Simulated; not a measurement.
# Ga3LaPd2, a composed functional: a self-consistent calculation at fixed positions

Program: an electronic-structure code (development build), plane waves with its own PAW datasets. The cell is strained, with displaced atoms. It was generated, and needn't be a real material.

## Input

Lengths are in Å, energies in eV and positions fractional. Keys for the starting density, mixing and convergence are left out.

```yaml
crystal:
  lattice:
    - [5.575279, -0.005837, 0.0109]
    - [-2.792694, 4.768363, 0.082874]
    - [0.008561, 0.080105, 4.319748]
  atoms:
    - { symbol: Ga, position: [0.49471, 0.025911, 0.462291] }
    - { symbol: Ga, position: [0.51886, 0.503438, 0.502799] }
    - { symbol: Ga, position: [0.046746, 0.564888, 0.498788] }
    - { symbol: La, position: [0.980471, 0.938579, 0.025894] }
    - { symbol: Pd, position: [0.364453, 0.703387, 0.999774], spin: 1.0 }
    - { symbol: Pd, position: [0.677256, 0.315924, 0.018375], spin: 1.0 }
kpoints:
  mp_grid: { grid: [2, 2, 3], shift: [0, 0, 0] }
magnetization:
  spin_polarized: true
scf:
  occupations: { method: fermi_dirac }
hamiltonian:
  pseudopotentials: { kind: paw }
  xc:
    exchange: hjs_pbesol
    correlation: pbesol
    exx: { coeff: 0.157, omega: 0.291 }
basis:
  ecutwfc: 420
```

## Result

The hybrid ran on the mesh above. Its free energy and density were then corrected to a 4×4×4 mesh, by adding the change that a PBEsol run showed between the two meshes.

- Free energy: -31273.7828 eV per cell, -5212.2971 eV per atom (its zero depends on the PAW datasets)
- Valence electrons: 86
- k-points at the start of the run: 8
- Spin: collinear, with every site's spin moment under 0.01 μB

Electrons near each atom are the smooth valence density's integral over a sphere (radii in Å: Ga 1.40, La 1.40, Pd 1.40). The spheres may overlap, only waves up to 11 Å⁻¹ are summed, and the values aren't ionic charges.

| Atom | Electrons |
|---|---|
| Ga 1 | 12.31 |
| Ga 2 | 12.05 |
| Ga 3 | 12.11 |
| La 4 | 8.21 |
| Pd 5 | 17.44 |
| Pd 6 | 17.43 |

Long-wave Fourier components of the smooth valence density, as its integral over the cell times exp(-iG·r), in electrons:

| h k l | d, Å | Re | Im |
|---|---|---|---|
| 1 -1 0 | 4.816 | -21.7 | -5.13 |
| 1 0 0 | 4.807 | -21.0 | 0.79 |
| 0 1 0 | 4.763 | -14.1 | 6.14 |
| 0 0 1 | 4.317 | 3.52 | -5.12 |
| 0 1 1 | 3.260 | 3.27 | -2.61 |
| 1 0 1 | 3.248 | 1.61 | 6.10 |
| 1 -1 -1 | 3.240 | 0.52 | 1.10 |
| 1 -1 1 | 3.191 | -2.98 | 6.36 |
| 1 0 -1 | 3.177 | -0.99 | 2.26 |
| 0 1 -1 | 3.141 | 5.84 | 2.04 |
| 2 -1 0 | 2.788 | 16.2 | 0.56 |
| 1 -2 0 | 2.762 | 14.3 | -0.32 |
| 1 1 0 | 2.757 | 17.0 | 3.13 |
| 2 -2 0 | 2.408 | 19.2 | 2.86 |

This state isn't known to be the ground state.
